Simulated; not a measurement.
# PbPd3, PBEsol: a self-consistent calculation at fixed positions

Program: an electronic-structure code (development build), plane waves with its own PAW datasets. The cell is a known structure type with other elements put in, then strained and with its atoms displaced. It was generated, and needn't be a real material.

## Input

Lengths are in Å, energies in eV and positions fractional. Keys for the starting density, mixing and convergence are left out.

```yaml
crystal:
  lattice:
    - [4.11954, 0.099626, 0.107383]
    - [0.099626, 4.189349, -0.013595]
    - [0.107383, -0.013595, 3.940471]
  atoms:
    - { symbol: Pb, position: [0.009129, 0.987197, 0.993594] }
    - { symbol: Pd, position: [0.001884, 0.519439, 0.517884] }
    - { symbol: Pd, position: [0.491138, 0.007738, 0.491043] }
    - { symbol: Pd, position: [0.511649, 0.512789, 0.992444] }
kpoints:
  mp_grid: { grid: [5, 4, 5], shift: [0.5, 0.5, 0.5] }
magnetization:
  spin_polarized: false
scf:
  occupations: { method: fermi_dirac }
  lower_state_search: "off"
hamiltonian:
  pseudopotentials: { kind: paw }
  xc: pbesol
basis:
  ecutwfc: 420
```

## Result

- Free energy: -32475.8951 eV per cell, -8118.9738 eV per atom (its zero depends on the PAW datasets)
- Energy extrapolated to zero smearing: -32475.8820 eV per cell
- Valence electrons: 68
- k-points at the start of the run: 50
- Spin: not polarised

Electrons near each atom are the smooth valence density's integral over a sphere (radii in Å: Pb 1.40, Pd 1.40). The spheres may overlap, only waves up to 11 Å⁻¹ are summed, and the values aren't ionic charges.

| Atom | Electrons |
|---|---|
| Pb 1 | 12.17 |
| Pd 2 | 17.32 |
| Pd 3 | 17.31 |
| Pd 4 | 17.31 |

Long-wave Fourier components of the smooth valence density, as the integral over the cell of the density times exp(-iG·r), in electrons:

| h k l | d, Å | Re | Im |
|---|---|---|---|
| 0 1 0 | 4.186 | -4.37 | 2.99 |
| 1 0 0 | 4.112 | -4.43 | -0.48 |
| 0 0 1 | 3.936 | -4.36 | 1.82 |
| 1 1 0 | 3.006 | -4.22 | -0.14 |
| 1 0 1 | 2.922 | -4.11 | 2.87 |
| 0 1 -1 | 2.880 | -3.96 | 2.79 |
| 1 -1 0 | 2.865 | -4.04 | -3.31 |
| 0 1 1 | 2.855 | -4.45 | -1.48 |
| 1 0 -1 | 2.770 | -3.95 | -0.46 |
| 1 1 1 | 2.428 | 34.0 | -2.38 |
| 1 -1 1 | 2.365 | 33.1 | 1.43 |
| 1 1 -1 | 2.352 | 32.8 | -2.58 |
| 1 -1 -1 | 2.270 | 31.3 | 1.10 |
| 0 2 0 | 2.093 | 27.9 | -3.22 |

This state isn't known to be the ground state.
